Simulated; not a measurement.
# Cu2Se4, a composed functional +U: a self-consistent calculation at fixed positions

Program: an electronic-structure code (development build), plane waves with its own PAW datasets. The cell matches entry 9009853 of the Crystallography Open Database, at 1.030 times its volume per atom.

## Input

Lengths are in Å, energies in eV and positions fractional. Keys for the starting density, mixing and convergence are left out.

```yaml
crystal:
  lattice:
    - [5.05379591, 0.0, 0.0]
    - [0.0, 6.24227099, 0.0]
    - [0.0, 0.0, 3.77646288]
  atoms:
    - { symbol: Cu, position: [0.0, 0.0, 0.0] }
    - { symbol: Cu, position: [0.5, 0.5, 0.5] }
    - { symbol: Se, position: [0.184, 0.385, 0.0] }
    - { symbol: Se, position: [0.816, 0.615, 0.0] }
    - { symbol: Se, position: [0.684, 0.115, 0.5] }
    - { symbol: Se, position: [0.316, 0.885, 0.5] }
kpoints:
  mp_grid: { grid: [4, 3, 5], shift: [0.5, 0.5, 0.0] }
magnetization:
  spin_polarized: true
scf:
  occupations: { method: fermi_dirac }
hamiltonian:
  pseudopotentials: { kind: paw }
  xc: { exchange: r2scan, correlation: pbe }
  hubbard:
    projectors: all-electron-ortho-atomic
    sites: [{ species: Cu, l: d, u_eff: 5.08 }]
basis:
  ecutwfc: 500
```

## Result

- Free energy: -35171.2725 eV per cell, -5861.8787 eV per atom (its zero depends on the PAW datasets)
- Energy extrapolated to zero smearing: -35171.2296 eV per cell
- Valence electrons: 102
- k-points at the start of the run: 12
- Spin: collinear, with every site's spin moment under 0.01 μB

Electrons near each atom are the smooth valence density's integral over a sphere (radii in Å: Cu 1.40, Se 1.40). The spheres may overlap, only waves up to 11 Å⁻¹ are summed, and the values aren't ionic charges.

| Atom | Electrons |
|---|---|
| Cu 1 | 18.51 |
| Cu 2 | 18.51 |
| Se 3 | 15.04 |
| Se 4 | 15.04 |
| Se 5 | 15.04 |
| Se 6 | 15.04 |

Long-wave Fourier components of the smooth valence density, as its integral over the cell times exp(-iG·r), in electrons:

| h k l | d, Å | Re | Im |
|---|---|---|---|
| 1 1 0 | 3.928 | 17.1 | 0.00 |
| 1 -1 0 | 3.928 | 17.1 | 0.00 |
| 0 1 1 | 3.231 | -3.77 | 0.00 |
| 0 1 -1 | 3.231 | -3.77 | 0.00 |
| 0 2 0 | 3.121 | 35.3 | 0.00 |
| 1 0 1 | 3.025 | 46.9 | 0.00 |
| 1 0 -1 | 3.025 | 46.9 | 0.00 |
| 1 1 1 | 2.722 | -24.4 | 0.00 |
| 1 1 -1 | 2.722 | -24.4 | 0.00 |
| 1 -1 1 | 2.722 | 24.4 | 0.00 |
| 1 -1 -1 | 2.722 | 24.4 | 0.00 |
| 1 2 0 | 2.655 | 36.3 | 0.00 |
| 1 -2 0 | 2.655 | -36.3 | 0.00 |
| 2 0 0 | 2.527 | 0.65 | 0.00 |

This state isn't known to be the ground state.
